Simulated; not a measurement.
# CuSe, PBE: a self-consistent calculation at fixed positions

Program: an electronic-structure code (development build), plane waves with its own PAW datasets. The system is an isolated atom, molecule or cluster in a periodic box.

## Input

Lengths are in Å, energies in eV and positions fractional. Keys for the starting density, mixing and convergence are left out.

```yaml
crystal:
  lattice:
    - [10.038442, 0.0, 0.0]
    - [0.0, 10.115331, 0.0]
    - [0.0, 0.0, 7.91426]
  atoms:
    - { symbol: Cu, position: [0.370291, 0.279551, 0.415927] }
    - { symbol: Se, position: [0.234373, 0.469545, 0.232574] }
kpoints:
  mp_grid: { grid: [1, 1, 1], shift: [0.0, 0.0, 0.0] }
magnetization:
  spin_polarized: false
scf:
  occupations: { method: fermi_dirac }
  lower_state_search: "off"
hamiltonian:
  pseudopotentials: { kind: paw }
  xc: pbe
basis:
  ecutwfc: 420
```

## Result

- Free energy: -12090.0147 eV per cell, -6045.0073 eV per atom (its zero depends on the PAW datasets)
- Energy extrapolated to zero smearing: -12089.9017 eV per cell
- Valence electrons: 35
- k-points at the start of the run: 1
- Spin: not polarised

Electrons near each atom are the smooth valence density's integral over a sphere (radii in Å: Cu 1.40, Se 1.40). The spheres may overlap, only waves up to 11 Å⁻¹ are summed, and the values aren't ionic charges.

| Atom | Electrons |
|---|---|
| Cu 1 | 17.86 |
| Se 2 | 14.57 |

Long-wave Fourier components of the smooth valence density, as its integral over the cell times exp(-iG·r), in electrons:

| h k l | d, Å | Re | Im |
|---|---|---|---|
| 0 1 0 | 10.115 | -18.7 | -20.9 |
| 1 0 0 | 10.038 | -11.0 | -28.8 |
| 0 0 1 | 7.914 | -13.9 | -24.2 |
| 1 1 0 | 7.125 | -14.7 | 28.6 |
| 1 -1 0 | 7.125 | 16.5 | 5.32 |
| 0 1 1 | 6.233 | -10.2 | 30.3 |
| 0 1 -1 | 6.233 | 12.9 | -1.31 |
| 1 0 1 | 6.215 | -10.4 | 14.2 |
| 1 0 -1 | 6.215 | 31.3 | 4.77 |
| 1 1 1 | 5.295 | 28.5 | -1.44 |
| 1 1 -1 | 5.295 | -12.0 | -19.6 |
| 1 -1 1 | 5.295 | -3.16 | 0.68 |
| 1 -1 -1 | 5.295 | -21.4 | 18.0 |
| 0 2 0 | 5.058 | -3.05 | 11.5 |

This state isn't known to be the ground state.
